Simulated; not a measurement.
# S4As4Ir4, r2SCAN: a self-consistent calculation at fixed positions

Program: an electronic-structure code (development build), plane waves with its own PAW datasets. The cell is a known structure type with other elements put in, then strained and with its atoms displaced. It was generated, and needn't be a real material.

## Input

Lengths are in Å, energies in eV and positions fractional. Keys for the starting density, mixing and convergence are left out.

```yaml
crystal:
  lattice:
    - [5.618527, 0.116963, 0.079496]
    - [0.116963, 5.848536, 0.053308]
    - [0.079496, 0.053308, 5.862295]
  atoms:
    - { symbol: S, position: [0.690636, 0.637672, 0.635985] }
    - { symbol: S, position: [0.814454, 0.359688, 0.162563] }
    - { symbol: S, position: [0.096465, 0.798524, 0.312408] }
    - { symbol: S, position: [0.350002, 0.126732, 0.801692] }
    - { symbol: As, position: [0.450938, 0.413946, 0.429417] }
    - { symbol: As, position: [0.088735, 0.568725, 0.935375] }
    - { symbol: As, position: [0.895954, 0.09336, 0.645244] }
    - { symbol: As, position: [0.569939, 0.910092, 0.065986] }
    - { symbol: Ir, position: [0.006418, 0.009703, 0.013627] }
    - { symbol: Ir, position: [0.545346, 0.008227, 0.502187] }
    - { symbol: Ir, position: [0.502762, 0.429358, 0.971796] }
    - { symbol: Ir, position: [0.95925, 0.496982, 0.489465] }
kpoints:
  mp_grid: { grid: [3, 3, 3], shift: [0.5, 0.5, 0.0] }
magnetization:
  spin_polarized: false
scf:
  occupations: { method: fermi_dirac, width: 0.0653 }
  lower_state_search: "off"
hamiltonian:
  pseudopotentials: { kind: paw }
  xc: r2scan
basis:
  ecutwfc: 500
```

## Result

- Free energy: -70871.5385 eV per cell, -5905.9615 eV per atom (its zero depends on the PAW datasets)
- Energy extrapolated to zero smearing: -70871.5181 eV per cell
- Valence electrons: 152
- k-points at the start of the run: 14
- Spin: not polarised

Electrons near each atom are the smooth valence density's integral over a sphere (radii in Å: S 1.32, As 1.40, Ir 1.40). The spheres may overlap, only waves up to 11 Å⁻¹ are summed, and the values aren't ionic charges.

| Atom | Electrons |
|---|---|
| S 1 | 6.50 |
| S 2 | 5.98 |
| S 3 | 5.78 |
| S 4 | 5.97 |
| As 5 | 14.27 |
| As 6 | 14.18 |
| As 7 | 14.59 |
| As 8 | 14.09 |
| Ir 9 | 16.45 |
| Ir 10 | 16.47 |
| Ir 11 | 16.42 |
| Ir 12 | 16.94 |

Long-wave Fourier components of the smooth valence density, as its integral over the cell times exp(-iG·r), in electrons:

| h k l | d, Å | Re | Im |
|---|---|---|---|
| 0 0 1 | 5.860 | 3.01 | 4.87 |
| 0 1 0 | 5.844 | -1.07 | -8.59 |
| 1 0 0 | 5.614 | -1.48 | 12.2 |
| 0 1 1 | 4.174 | 9.81 | 12.4 |
| 1 1 0 | 4.133 | 0.69 | 18.0 |
| 1 0 1 | 4.110 | 2.15 | -1.00 |
| 0 1 -1 | 4.103 | -0.87 | 5.57 |
| 1 0 -1 | 4.000 | 5.15 | -18.8 |
| 1 -1 0 | 3.969 | -3.81 | 5.06 |
| 1 1 1 | 3.430 | 13.4 | 2.88 |
| 1 1 -1 | 3.327 | 13.8 | 0.04 |
| 1 -1 1 | 3.298 | 7.37 | 4.91 |
| 1 -1 -1 | 3.275 | 17.4 | -2.06 |
| 0 0 2 | 2.930 | 50.3 | -0.65 |

This state isn't known to be the ground state.
